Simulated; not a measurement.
# LiP2Cu2, PBE: a self-consistent calculation at fixed positions

Program: an electronic-structure code (development build), plane waves with its own PAW datasets. The cell is a known structure type with other elements put in, at an estimated volume. It was generated, and needn't be a real material.

## Input

Lengths are in Å, energies in eV and positions fractional. Keys for the starting density, mixing and convergence are left out.

```yaml
crystal:
  lattice:
    - [0.0, 3.84495984, 0.0]
    - [3.84495984, 0.0, 0.0]
    - [1.92247992, 1.92247992, -4.69996194]
  atoms:
    - { symbol: Li, position: [0.0, 0.0, 0.0] }
    - { symbol: P, position: [0.3828, 0.3828, 0.2344] }
    - { symbol: P, position: [0.6172, 0.6172, 0.7656] }
    - { symbol: Cu, position: [0.75, 0.25, 0.5], spin: 1, spin_axis: [0.09301, -0.76976, 0.63153] }
    - { symbol: Cu, position: [0.25, 0.75, 0.5], spin: 1, spin_axis: [-0.55117, -0.53643, 0.6391] }
kpoints:
  mp_grid: { grid: [5, 5, 4], shift: [0.0, 0.0, 0.0] }
magnetization:
  noncollinear: true
  spin_orbit: false
scf:
  occupations: { method: fermi_dirac }
hamiltonian:
  pseudopotentials: { kind: paw }
  xc: pbe
basis:
  ecutwfc: 420
```

## Result

- Free energy: -14968.0007 eV per cell, -2993.6001 eV per atom (its zero depends on the PAW datasets)
- Energy extrapolated to zero smearing: -14967.9818 eV per cell
- Valence electrons: 51
- k-points at the start of the run: 33
- Spin: spinor wavefunctions, with every site's spin moment under 0.01 μB

Electrons near each atom are the smooth valence density's integral over a sphere (radii in Å: Li 1.40, P 1.39, Cu 1.40). The spheres may overlap, only waves up to 11 Å⁻¹ are summed, and the values aren't ionic charges.

| Atom | Electrons |
|---|---|
| Li 1 | 2.58 |
| P 2 | 4.89 |
| P 3 | 4.89 |
| Cu 4 | 19.08 |
| Cu 5 | 19.08 |

Long-wave Fourier components of the smooth valence density, as its integral over the cell times exp(-iG·r), in electrons:

| h k l | d, Å | Re | Im |
|---|---|---|---|
| 0 0 1 | 4.700 | -30.8 | 0.00 |
| 0 1 0 | 3.559 | -1.59 | 0.00 |
| 1 0 0 | 3.559 | -1.59 | 0.00 |
| 0 1 1 | 3.559 | -1.59 | 0.00 |
| 1 0 1 | 3.559 | -1.59 | 0.00 |
| 1 1 1 | 2.719 | -23.3 | 0.00 |
| 1 -1 0 | 2.719 | -23.3 | 0.00 |
| 0 1 2 | 2.429 | 2.80 | 0.00 |
| 0 1 -1 | 2.429 | 2.80 | 0.00 |
| 1 0 2 | 2.429 | 2.80 | 0.00 |
| 1 0 -1 | 2.429 | 2.80 | 0.00 |
| 1 1 0 | 2.353 | 27.2 | 0.00 |
| 1 1 2 | 2.353 | 27.3 | 0.00 |
| 1 -1 1 | 2.353 | 27.2 | 0.00 |

This state isn't known to be the ground state.
